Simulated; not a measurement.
# Sc6Co2C8, PBE: a self-consistent calculation at fixed positions

Program: an electronic-structure code (development build), plane waves with its own PAW datasets. The cell is strained, with displaced atoms. It was generated, and needn't be a real material.

## Input

Lengths are in Å, energies in eV and positions fractional. Keys for the starting density, mixing and convergence are left out.

```yaml
crystal:
  lattice:
    - [-0.047215, 4.33846, -0.014031]
    - [7.016529, -0.073102, 0.053165]
    - [1.683449, 2.170189, -6.174256]
  atoms:
    - { symbol: Sc, position: [0.963227, 0.259954, 0.998473] }
    - { symbol: Sc, position: [0.030486, 0.741108, 0.014844] }
    - { symbol: Sc, position: [0.671875, 0.336428, 0.631468] }
    - { symbol: Sc, position: [0.723219, 0.847165, 0.621737] }
    - { symbol: Sc, position: [0.315527, 0.159443, 0.381042] }
    - { symbol: Sc, position: [0.288089, 0.659689, 0.384795] }
    - { symbol: Co, position: [0.498264, 0.996866, 0.993664] }
    - { symbol: Co, position: [0.49669, 0.502182, 0.996434] }
    - { symbol: C, position: [0.035251, 0.448886, 0.261031] }
    - { symbol: C, position: [0.029221, 0.940527, 0.255087] }
    - { symbol: C, position: [0.729418, 0.427764, 0.229317] }
    - { symbol: C, position: [0.689065, 0.941713, 0.24077] }
    - { symbol: C, position: [0.963613, 0.054022, 0.73201] }
    - { symbol: C, position: [0.911693, 0.555254, 0.7493] }
    - { symbol: C, position: [0.306564, 0.072583, 0.751048] }
    - { symbol: C, position: [0.287839, 0.562203, 0.747307] }
kpoints:
  mp_grid: { grid: [5, 3, 3], shift: [0.0, 0.0, 0.0] }
magnetization:
  spin_polarized: false
scf:
  occupations: { method: fermi_dirac }
  lower_state_search: "off"
hamiltonian:
  pseudopotentials: { kind: paw }
  xc: pbe
basis:
  ecutwfc: 420
```

## Result

- Free energy: -25080.0820 eV per cell, -1567.5051 eV per atom (its zero depends on the PAW datasets)
- Energy extrapolated to zero smearing: -25079.9820 eV per cell
- Valence electrons: 132
- k-points at the start of the run: 23
- Spin: not polarised

Electrons near each atom are the smooth valence density's integral over a sphere (radii in Å: Sc 1.40, Co 1.39, C 1.06). The spheres may overlap, only waves up to 11 Å⁻¹ are summed, and the values aren't ionic charges.

| Atom | Electrons |
|---|---|
| Sc 1 | 9.88 |
| Sc 2 | 9.84 |
| Sc 3 | 9.84 |
| Sc 4 | 9.85 |
| Sc 5 | 9.78 |
| Sc 6 | 9.77 |
| Co 7 | 17.09 |
| Co 8 | 17.16 |
| C 9 | 4.12 |
| C 10 | 3.97 |
| C 11 | 4.13 |
| C 12 | 3.97 |
| C 13 | 3.96 |
| C 14 | 3.92 |
| C 15 | 3.95 |
| C 16 | 3.81 |

Long-wave Fourier components of the smooth valence density, as its integral over the cell times exp(-iG·r), in electrons:

| h k l | d, Å | Re | Im |
|---|---|---|---|
| 0 1 0 | 6.775 | -0.61 | -0.12 |
| 0 0 1 | 6.180 | 23.0 | 1.05 |
| 0 1 1 | 5.302 | -0.53 | 0.42 |
| 1 0 1 | 4.101 | -19.7 | -1.36 |
| 1 0 0 | 4.085 | -15.3 | 0.78 |
| 0 1 -1 | 4.070 | -2.97 | 0.10 |
| 1 -1 0 | 3.676 | -3.99 | -2.11 |
| 1 1 1 | 3.614 | 2.18 | -2.64 |
| 1 -1 1 | 3.411 | -3.96 | 3.83 |
| 0 2 0 | 3.388 | 16.5 | 0.28 |
| 0 2 1 | 3.361 | 17.7 | 2.39 |
| 1 1 0 | 3.344 | 1.79 | 2.98 |
| 0 1 2 | 3.135 | 0.34 | 1.33 |
| 0 0 2 | 3.090 | 20.3 | -0.65 |

This state isn't known to be the ground state.
